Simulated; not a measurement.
# Cs3AlF6, PBE with spin-orbit coupling: a self-consistent calculation at fixed positions

Program: an electronic-structure code (development build), plane waves with its own PAW datasets. The cell matches entry 7713192 of the Crystallography Open Database, at 1.043 times its volume per atom.

## Input

Lengths are in Å, energies in eV and positions fractional. Keys for the starting density, mixing and convergence are left out.

```yaml
crystal:
  lattice:
    - [0.0, 4.737413, 4.737413]
    - [4.737413, 0.0, 4.737413]
    - [4.737413, 4.737413, 0.0]
  atoms:
    - { symbol: Cs, position: [0.25, 0.25, 0.25] }
    - { symbol: Cs, position: [0.75, 0.75, 0.75] }
    - { symbol: Cs, position: [0.0, 0.0, 0.0] }
    - { symbol: Al, position: [0.5, 0.5, 0.5] }
    - { symbol: F, position: [0.3076, 0.6924, 0.3076] }
    - { symbol: F, position: [0.3076, 0.6924, 0.6924] }
    - { symbol: F, position: [0.6924, 0.3076, 0.6924] }
    - { symbol: F, position: [0.6924, 0.3076, 0.3076] }
    - { symbol: F, position: [0.3076, 0.3076, 0.6924] }
    - { symbol: F, position: [0.6924, 0.6924, 0.3076] }
kpoints:
  mp_grid: { grid: [4, 4, 4], shift: [0.0, 0.0, 0.0] }
magnetization:
  noncollinear: true
  spin_orbit: true
scf:
  occupations: { method: fermi_dirac }
hamiltonian:
  pseudopotentials: { kind: paw_fr }
  xc: pbe
basis:
  ecutwfc: 420
```

## Result

- Free energy: -22427.3184 eV per cell, -2242.7318 eV per atom (its zero depends on the PAW datasets)
- Energy extrapolated to zero smearing: -22427.3184 eV per cell
- Valence electrons: 72
- k-points at the start of the run: 8
- Spin: spinor wavefunctions, with every site's spin moment under 0.01 μB

Electrons near each atom are the smooth valence density's integral over a sphere (radii in Å: Cs 1.40, Al 1.40, F 0.96). The spheres may overlap, only waves up to 11 Å⁻¹ are summed, and the values aren't ionic charges.

| Atom | Electrons |
|---|---|
| Cs 1 | 6.67 |
| Cs 2 | 6.67 |
| Cs 3 | 6.71 |
| Al 4 | 4.49 |
| F 5 | 6.74 |
| F 6 | 6.74 |
| F 7 | 6.74 |
| F 8 | 6.74 |
| F 9 | 6.74 |
| F 10 | 6.74 |

Long-wave Fourier components of the smooth valence density, as its integral over the cell times exp(-iG·r), in electrons:

| h k l | d, Å | Re | Im |
|---|---|---|---|
| 0 0 1 | 5.470 | -9.56 | 0.00 |
| 0 1 0 | 5.470 | -9.56 | 0.00 |
| 1 0 0 | 5.470 | -9.56 | 0.00 |
| 1 1 1 | 5.470 | -9.56 | 0.00 |
| 0 1 1 | 4.737 | 12.1 | 0.00 |
| 1 0 1 | 4.737 | 12.1 | 0.00 |
| 1 1 0 | 4.737 | 12.1 | 0.00 |
| 1 2 1 | 3.350 | 5.73 | 0.00 |
| 2 1 1 | 3.350 | 5.73 | 0.00 |
| 0 1 -1 | 3.350 | 5.73 | 0.00 |
| 1 0 -1 | 3.350 | 5.73 | 0.00 |
| 1 1 2 | 3.350 | 5.73 | 0.00 |
| 1 -1 0 | 3.350 | 5.73 | 0.00 |
| 0 1 2 | 2.857 | 4.35 | 0.00 |

This state isn't known to be the ground state.
